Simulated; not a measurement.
# Er2Ni2Sb2, PBE: a self-consistent calculation at fixed positions

Program: an electronic-structure code (development build), plane waves with its own PAW datasets. The cell matches entry 1524278 of the Crystallography Open Database, at 0.973 times its volume per atom.

## Input

Lengths are in Å, energies in eV and positions fractional. Keys for the starting density, mixing and convergence are left out.

```yaml
crystal:
  lattice:
    - [0.0, 3.10719691, 3.10719691]
    - [6.21439382, 0.0, 6.21439382]
    - [3.10719691, 3.10719691, 0.0]
  atoms:
    - { symbol: Er, position: [0.5, 0.25, 0.5] }
    - { symbol: Er, position: [0.5, 0.75, 0.5] }
    - { symbol: Ni, position: [0.25, 0.125, 0.25] }
    - { symbol: Ni, position: [0.25, 0.625, 0.25] }
    - { symbol: Sb, position: [0.0, 0.0, 0.0] }
    - { symbol: Sb, position: [0.0, 0.5, 0.0] }
kpoints:
  mp_grid: { grid: [5, 3, 5], shift: [0.5, 0.5, 0.5] }
magnetization:
  spin_polarized: true
scf:
  occupations: { method: fermi_dirac }
hamiltonian:
  pseudopotentials: { kind: paw }
  xc: pbe
basis:
  ecutwfc: 420
```

## Result

- Free energy: -48827.5211 eV per cell, -8137.9202 eV per atom (its zero depends on the PAW datasets)
- Energy extrapolated to zero smearing: -48827.4137 eV per cell
- Valence electrons: 110
- k-points at the start of the run: 38 (the crystal's symmetry wasn't imposed)
- Spin: collinear
- Total spin moment of the cell: about 5.6 μB

Electrons near each atom are the smooth valence density's integral over a sphere (radii in Å: Er 1.40, Ni 1.38, Sb 1.40). The spheres may overlap, only waves up to 11 Å⁻¹ are summed, and the values aren't ionic charges. The spin moments are the program's own, from other spheres that don't overlap.

| Atom | Electrons | Spin moment, μB |
|---|---|---|
| Er 1 | 20.07 | 2.69 |
| Er 2 | 20.07 | 2.69 |
| Ni 3 | 17.89 | 0.09 |
| Ni 4 | 17.89 | 0.09 |
| Sb 5 | 13.28 | 0.01 |
| Sb 6 | 13.28 | 0.01 |

Long-wave Fourier components of the smooth valence density, as its integral over the cell times exp(-iG·r), in electrons:

| h k l | d, Å | Re | Im |
|---|---|---|---|
| 0 0 1 | 3.588 | -11.8 | -29.5 |
| 0 2 0 | 3.588 | -11.8 | -29.5 |
| 1 0 0 | 3.588 | -11.8 | -29.5 |
| 1 2 1 | 3.588 | -11.8 | 29.5 |
| 0 2 1 | 3.107 | 20.1 | 0.00 |
| 1 0 1 | 3.107 | 20.1 | 0.00 |
| 1 2 0 | 3.107 | 20.1 | 0.00 |
| 0 2 -1 | 2.197 | 58.0 | 0.00 |
| 1 0 -1 | 2.197 | 58.0 | 0.00 |
| 1 2 2 | 2.197 | 58.0 | 0.00 |
| 1 4 1 | 2.197 | 58.0 | 0.00 |
| 1 -2 0 | 2.197 | 58.0 | 0.00 |
| 2 2 1 | 2.197 | 58.0 | 0.00 |
| 0 2 2 | 1.874 | -8.05 | 19.6 |

This state isn't known to be the ground state. An open f shell has many self-consistent states, and a run often ends in a higher one.
